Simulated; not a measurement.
# PdLu, a composed functional: a self-consistent calculation at fixed positions

Program: an electronic-structure code (development build), plane waves with its own PAW datasets. The cell matches entry 1523057 of the Crystallography Open Database, at 0.969 times its volume per atom.

## Input

Lengths are in Å, energies in eV and positions fractional. Keys for the starting density, mixing and convergence are left out.

```yaml
crystal:
  lattice:
    - [3.38624909, 0.0, 0.0]
    - [0.0, 3.38624909, 0.0]
    - [0.0, 0.0, 3.38624909]
  atoms:
    - { symbol: Pd, position: [0.5, 0.5, 0.5], spin: 1.0 }
    - { symbol: Lu, position: [0.0, 0.0, 0.0] }
kpoints:
  mp_grid: { grid: [3, 3, 3], shift: [0, 0, 0] }
magnetization:
  spin_polarized: true
scf:
  occupations: { method: gaussian, width: 0.152 }
hamiltonian:
  pseudopotentials: { kind: paw }
  xc:
    exchange: pbe
    correlation: pbe
    exx: { coeff: 0.116, omega: 0.271 }
basis:
  ecutwfc: 420
```

## Result

The hybrid ran on the mesh above. Its free energy and density were then corrected to a 5×5×5 mesh, by adding the change that a PBE run showed between the two meshes.

- Free energy: -21708.0411 eV per cell, -10854.0206 eV per atom (its zero depends on the PAW datasets)
- Valence electrons: 43
- k-points at the start of the run: 4
- Spin: collinear
- Total spin moment of the cell: about 0.0 μB

Electrons near each atom are the smooth valence density's integral over a sphere (radii in Å: Pd 1.40, Lu 1.40). The spheres may overlap, only waves up to 11 Å⁻¹ are summed, and the values aren't ionic charges. The spin moments are the program's own, from other spheres that don't overlap.

| Atom | Electrons | Spin moment, μB |
|---|---|---|
| Pd 1 | 17.40 | 0.32 |
| Lu 2 | 22.97 | 0.29 |

Long-wave Fourier components of the smooth valence density, as its integral over the cell times exp(-iG·r), in electrons:

| h k l | d, Å | Re | Im |
|---|---|---|---|
| 0 0 1 | 3.386 | 5.56 | 0.00 |
| 0 1 0 | 3.386 | 5.56 | 0.00 |
| 1 0 0 | 3.386 | 5.56 | 0.00 |
| 0 1 1 | 2.394 | 24.1 | 0.00 |
| 0 1 -1 | 2.394 | 24.1 | 0.00 |
| 1 0 1 | 2.394 | 24.1 | 0.00 |
| 1 0 -1 | 2.394 | 24.1 | 0.00 |
| 1 1 0 | 2.394 | 24.1 | 0.00 |
| 1 -1 0 | 2.394 | 24.1 | 0.00 |
| 1 1 1 | 1.955 | 5.26 | 0.00 |
| 1 1 -1 | 1.955 | 5.26 | 0.00 |
| 1 -1 1 | 1.955 | 5.26 | 0.00 |
| 1 -1 -1 | 1.955 | 5.26 | 0.00 |
| 0 0 2 | 1.693 | 15.8 | 0.00 |

This state isn't known to be the ground state.
